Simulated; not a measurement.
# Ga3Nd2SmPt6, a composed functional: a self-consistent calculation at fixed positions

Program: an electronic-structure code (development build), plane waves with its own PAW datasets. The cell is a crystal's, with a point defect. It was generated, and needn't be a real material.

## Input

Lengths are in Å, energies in eV and positions fractional. Keys for the starting density, mixing and convergence are left out.

```yaml
crystal:
  lattice:
    - [5.811636, -0.040435, 0.034907]
    - [-2.940836, 5.068511, -0.071954]
    - [0.049924, -0.090005, 8.251603]
  atoms:
    - { symbol: Ga, position: [0.506951, 0.005999, 0.508414] }
    - { symbol: Ga, position: [0.502251, 0.507918, 0.833163] }
    - { symbol: Ga, position: [0.999353, 0.515226, 0.166068] }
    - { symbol: Nd, position: [0.496048, 0.996944, 0.994415] }
    - { symbol: Nd, position: [0.495842, 0.492694, 0.340307] }
    - { symbol: Sm, position: [0.013238, 0.502624, 0.663926] }
    - { symbol: Pt, position: [0.154588, 0.293411, 0.994287] }
    - { symbol: Pt, position: [0.831787, 0.142236, 0.329734] }
    - { symbol: Pt, position: [0.687485, 0.840059, 0.674759] }
    - { symbol: Pt, position: [0.84381, 0.682434, 0.996794] }
    - { symbol: Pt, position: [0.14619, 0.837272, 0.334187] }
    - { symbol: Pt, position: [0.306397, 0.158865, 0.653822] }
kpoints:
  mp_grid: { grid: [4, 4, 3], shift: [0.5, 0.5, 0.5] }
magnetization:
  spin_polarized: false
scf:
  occupations: { method: fermi_dirac }
  lower_state_search: "off"
hamiltonian:
  pseudopotentials: { kind: paw }
  xc:
    exchange: { pbe: { weight: 1.0, kappa: 0.518, mu: 0.1523 } }
    correlation: pbesol
basis:
  ecutwfc: 420
```

## Result

- Free energy: -108504.4926 eV per cell, -9042.0410 eV per atom (its zero depends on the PAW datasets)
- Energy extrapolated to zero smearing: -108503.3713 eV per cell
- Valence electrons: 191
- k-points at the start of the run: 24
- Spin: not polarised

Electrons near each atom are the smooth valence density's integral over a sphere (radii in Å: Ga 1.40, Nd 1.40, Sm 1.40, Pt 1.40). The spheres may overlap, only waves up to 11 Å⁻¹ are summed, and the values aren't ionic charges.

| Atom | Electrons |
|---|---|
| Ga 1 | 13.58 |
| Ga 2 | 13.70 |
| Ga 3 | 13.50 |
| Nd 4 | 11.46 |
| Nd 5 | 11.45 |
| Sm 6 | 13.64 |
| Pt 7 | 17.09 |
| Pt 8 | 17.12 |
| Pt 9 | 17.23 |
| Pt 10 | 17.26 |
| Pt 11 | 17.22 |
| Pt 12 | 17.23 |

Long-wave Fourier components of the smooth valence density, as its integral over the cell times exp(-iG·r), in electrons:

| h k l | d, Å | Re | Im |
|---|---|---|---|
| 0 0 1 | 8.250 | -1.82 | 3.52 |
| 1 -1 0 | 5.066 | 0.57 | -1.11 |
| 0 1 0 | 5.047 | -0.48 | 1.52 |
| 1 0 0 | 5.006 | 2.84 | 0.16 |
| 1 -1 1 | 4.358 | 12.2 | 23.1 |
| 0 1 -1 | 4.347 | -26.5 | 3.76 |
| 1 0 -1 | 4.281 | 12.8 | 24.9 |
| 1 0 1 | 4.279 | 14.9 | -22.1 |
| 1 -1 -1 | 4.277 | 18.3 | -23.8 |
| 0 1 1 | 4.264 | -26.3 | -1.17 |
| 0 0 2 | 4.125 | 0.33 | -1.09 |
| 1 -1 2 | 3.232 | -4.97 | 9.29 |
| 0 1 -2 | 3.228 | 13.5 | -5.02 |
| 1 0 -2 | 3.184 | -4.95 | 8.62 |

This state isn't known to be the ground state.
